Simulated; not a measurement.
# In2Ce4Ge4, r2SCAN: a self-consistent calculation at fixed positions

Program: an electronic-structure code (development build), plane waves with its own PAW datasets. The cell is a slab in vacuum. It was generated, and needn't be a real material.

## Input

Lengths are in Å, energies in eV and positions fractional. Keys for the starting density, mixing and convergence are left out.

```yaml
crystal:
  lattice:
    - [7.285874, 0.0, 0.0]
    - [0.071085, 4.277056, 0.0]
    - [0.0, 0.0, 19.260498]
  atoms:
    - { symbol: In, position: [0.985796, 0.978682, 0.357997] }
    - { symbol: In, position: [0.493708, 0.980601, 0.171598] }
    - { symbol: Ce, position: [0.676102, 0.501139, 0.048527] }
    - { symbol: Ce, position: [0.18225, 0.49526, 0.095951] }
    - { symbol: Ce, position: [0.323452, 0.485119, 0.290844] }
    - { symbol: Ce, position: [0.798676, 0.480951, 0.233912] }
    - { symbol: Ge, position: [0.88599, 0.014136, 0.122943] }
    - { symbol: Ge, position: [0.386732, 0.98993, 0.017596] }
    - { symbol: Ge, position: [0.114187, 0.010464, 0.217232] }
    - { symbol: Ge, position: [0.62394, 0.985351, 0.313047] }
kpoints:
  mp_grid: { grid: [3, 4, 1], shift: [0.5, 0.0, 0.0] }
magnetization:
  spin_polarized: false
scf:
  occupations: { method: gaussian, width: 0.0465 }
  lower_state_search: standard
hamiltonian:
  pseudopotentials: { kind: paw }
  xc: r2scan
basis:
  ecutwfc: 500
```

## Result

- Free energy: -54796.8598 eV per cell, -5479.6860 eV per atom (its zero depends on the PAW datasets)
- Energy extrapolated to zero smearing: -54796.8463 eV per cell
- Valence electrons: 130
- k-points at the start of the run: 7
- Spin: not polarised

Electrons near each atom are the smooth valence density's integral over a sphere (radii in Å: In 1.40, Ce 1.40, Ge 1.40). The spheres may overlap, only waves up to 11 Å⁻¹ are summed, and the values aren't ionic charges.

| Atom | Electrons |
|---|---|
| In 1 | 11.38 |
| In 2 | 11.52 |
| Ce 3 | 9.30 |
| Ce 4 | 9.30 |
| Ce 5 | 9.28 |
| Ce 6 | 9.36 |
| Ge 7 | 13.18 |
| Ge 8 | 12.90 |
| Ge 9 | 13.18 |
| Ge 10 | 13.03 |

Long-wave Fourier components of the smooth valence density, as its integral over the cell times exp(-iG·r), in electrons:

| h k l | d, Å | Re | Im |
|---|---|---|---|
| 0 0 1 | 19.261 | 38.1 | -91.8 |
| 0 0 2 | 9.630 | -24.9 | -23.6 |
| 1 0 0 | 7.285 | -1.48 | 1.49 |
| 1 0 1 | 6.814 | -5.46 | -9.72 |
| 1 0 -1 | 6.814 | -13.4 | 0.74 |
| 0 0 3 | 6.420 | 13.8 | -3.31 |
| 1 0 2 | 5.810 | -10.6 | -5.60 |
| 1 0 -2 | 5.810 | -7.13 | -3.00 |
| 1 0 3 | 4.817 | -11.1 | -6.11 |
| 1 0 -3 | 4.817 | -18.3 | 5.28 |
| 0 0 4 | 4.815 | 1.67 | -20.3 |
| 0 1 0 | 4.277 | 36.7 | 0.78 |
| 0 1 1 | 4.175 | 4.82 | -27.5 |
| 0 1 -1 | 4.175 | 4.73 | 25.8 |

This state isn't known to be the ground state.
